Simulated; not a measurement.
# MgRh6As4, PBE: a self-consistent calculation at fixed positions

Program: an electronic-structure code (development build), plane waves with its own PAW datasets. The cell is strained, with displaced atoms. It was generated, and needn't be a real material.

## Input

Lengths are in Å, energies in eV and positions fractional. Keys for the starting density, mixing and convergence are left out.

```yaml
crystal:
  lattice:
    - [3.620028, 6.406311, 0.094602]
    - [-3.514362, 6.345306, -0.026736]
    - [0.060277, 0.019465, 3.601303]
  atoms:
    - { symbol: Mg, position: [0.989586, 0.023273, 0.010719] }
    - { symbol: Rh, position: [0.55782, 0.9084, 0.98955] }
    - { symbol: Rh, position: [0.898697, 0.539003, 0.95851] }
    - { symbol: Rh, position: [0.503969, 0.5402, 0.971214] }
    - { symbol: Rh, position: [0.142476, 0.645914, 0.464094] }
    - { symbol: Rh, position: [0.613535, 0.216137, 0.41781] }
    - { symbol: Rh, position: [0.157255, 0.175858, 0.439506] }
    - { symbol: As, position: [0.408433, 0.276536, 0.939634] }
    - { symbol: As, position: [0.787592, 0.366127, 0.501964] }
    - { symbol: As, position: [0.349203, 0.821365, 0.559241] }
    - { symbol: As, position: [0.778652, 0.846763, 0.49832] }
kpoints:
  mp_grid: { grid: [3, 3, 5], shift: [0.0, 0.0, 0.0] }
magnetization:
  spin_polarized: false
scf:
  occupations: { method: fermi_dirac }
  lower_state_search: "off"
hamiltonian:
  pseudopotentials: { kind: paw }
  xc: pbe
basis:
  ecutwfc: 420
```

## Result

- Free energy: -59766.5994 eV per cell, -5433.3272 eV per atom (its zero depends on the PAW datasets)
- Energy extrapolated to zero smearing: -59766.5169 eV per cell
- Valence electrons: 172
- k-points at the start of the run: 23
- Spin: not polarised

Electrons near each atom are the smooth valence density's integral over a sphere (radii in Å: Mg 1.40, Rh 1.40, As 1.40). The spheres may overlap, only waves up to 11 Å⁻¹ are summed, and the values aren't ionic charges.

| Atom | Electrons |
|---|---|
| Mg 1 | 9.12 |
| Rh 2 | 16.83 |
| Rh 3 | 16.35 |
| Rh 4 | 16.68 |
| Rh 5 | 16.33 |
| Rh 6 | 17.27 |
| Rh 7 | 16.51 |
| As 8 | 14.85 |
| As 9 | 15.03 |
| As 10 | 14.66 |
| As 11 | 14.91 |

Long-wave Fourier components of the smooth valence density, as its integral over the cell times exp(-iG·r), in electrons:

| h k l | d, Å | Re | Im |
|---|---|---|---|
| 1 1 0 | 6.375 | -2.72 | -0.01 |
| 1 0 0 | 6.268 | -15.3 | 8.84 |
| 0 1 0 | 6.180 | -4.69 | -2.00 |
| 2 1 0 | 3.678 | -11.6 | -16.0 |
| 1 2 0 | 3.624 | -11.5 | -7.51 |
| 0 0 1 | 3.600 | -12.6 | 0.52 |
| 1 -1 0 | 3.565 | -8.48 | -8.34 |
| 2 2 0 | 3.187 | -3.33 | -6.56 |
| 1 0 1 | 3.169 | -16.2 | -1.75 |
| 1 1 1 | 3.148 | -6.90 | -4.43 |
| 0 1 -1 | 3.144 | -1.33 | 6.88 |
| 2 0 0 | 3.134 | 6.70 | -1.16 |
| 1 1 -1 | 3.121 | -17.6 | 1.09 |
| 0 2 0 | 3.090 | -9.54 | 4.44 |

This state isn't known to be the ground state.
